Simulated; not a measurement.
# Te2Se8Cu2, PBE with spin-orbit coupling: a self-consistent calculation at fixed positions

Program: an electronic-structure code (development build), plane waves with its own PAW datasets. The cell is a known structure type with other elements put in, at an estimated volume. It was generated, and needn't be a real material.

## Input

Lengths are in Å, energies in eV and positions fractional. Keys for the starting density, mixing and convergence are left out.

```yaml
crystal:
  lattice:
    - [4.545036, 0.0, 0.0]
    - [0.0, 7.838556, 0.0]
    - [-0.495175, 0.0, 8.510449]
  atoms:
    - { symbol: Te, position: [0.5, 0.0, 0.0] }
    - { symbol: Te, position: [0.5, 0.5, 0.0] }
    - { symbol: Se, position: [0.0742, 0.25, 0.6384] }
    - { symbol: Se, position: [0.9258, 0.75, 0.3616] }
    - { symbol: Se, position: [0.4162, 0.0013, 0.6951] }
    - { symbol: Se, position: [0.5838, 0.5013, 0.3049] }
    - { symbol: Se, position: [0.5838, 0.9987, 0.3049] }
    - { symbol: Se, position: [0.4162, 0.4987, 0.6951] }
    - { symbol: Cu, position: [0.9752, 0.25, 0.3423] }
    - { symbol: Cu, position: [0.0248, 0.75, 0.6577] }
    - { symbol: Se, position: [0.1445, 0.25, 0.0623] }
    - { symbol: Se, position: [0.8555, 0.75, 0.9377] }
kpoints:
  mp_grid: { grid: [4, 3, 2], shift: [0.0, 0.0, 0.0] }
magnetization:
  noncollinear: true
  spin_orbit: true
scf:
  occupations: { method: fermi_dirac }
hamiltonian:
  pseudopotentials: { kind: paw_fr }
  xc: pbe
basis:
  ecutwfc: 420
```

## Result

- Free energy: -70968.5135 eV per cell, -5914.0428 eV per atom (its zero depends on the PAW datasets)
- Energy extrapolated to zero smearing: -70968.4123 eV per cell
- Valence electrons: 198
- k-points at the start of the run: 12
- Spin: spinor wavefunctions, with every site's spin moment under 0.01 μB

Electrons near each atom are the smooth valence density's integral over a sphere (radii in Å: Te 1.40, Se 1.40, Cu 1.40). The spheres may overlap, only waves up to 11 Å⁻¹ are summed, and the values aren't ionic charges.

| Atom | Electrons |
|---|---|
| Te 1 | 14.14 |
| Te 2 | 14.14 |
| Se 3 | 14.84 |
| Se 4 | 14.84 |
| Se 5 | 14.90 |
| Se 6 | 14.90 |
| Se 7 | 14.90 |
| Se 8 | 14.90 |
| Cu 9 | 18.25 |
| Cu 10 | 18.25 |
| Se 11 | 15.01 |
| Se 12 | 15.01 |

Long-wave Fourier components of the smooth valence density, as its integral over the cell times exp(-iG·r), in electrons:

| h k l | d, Å | Re | Im |
|---|---|---|---|
| 0 0 1 | 8.510 | -2.52 | 0.00 |
| 0 1 1 | 5.766 | -18.0 | 0.00 |
| 0 1 -1 | 5.766 | 18.0 | 0.00 |
| 1 0 0 | 4.537 | 2.71 | 0.00 |
| 0 0 2 | 4.255 | -15.2 | 0.00 |
| 1 0 -1 | 4.104 | -55.3 | 0.00 |
| 1 1 0 | 3.927 | -25.9 | 0.00 |
| 1 -1 0 | 3.927 | 25.9 | 0.00 |
| 0 2 0 | 3.919 | -9.53 | 0.00 |
| 1 0 1 | 3.911 | 3.40 | 0.00 |
| 0 1 2 | 3.740 | -12.5 | 0.00 |
| 0 1 -2 | 3.740 | 12.5 | 0.00 |
| 1 1 -1 | 3.636 | 2.32 | 0.00 |
| 1 -1 -1 | 3.636 | -2.32 | 0.00 |

This state isn't known to be the ground state.
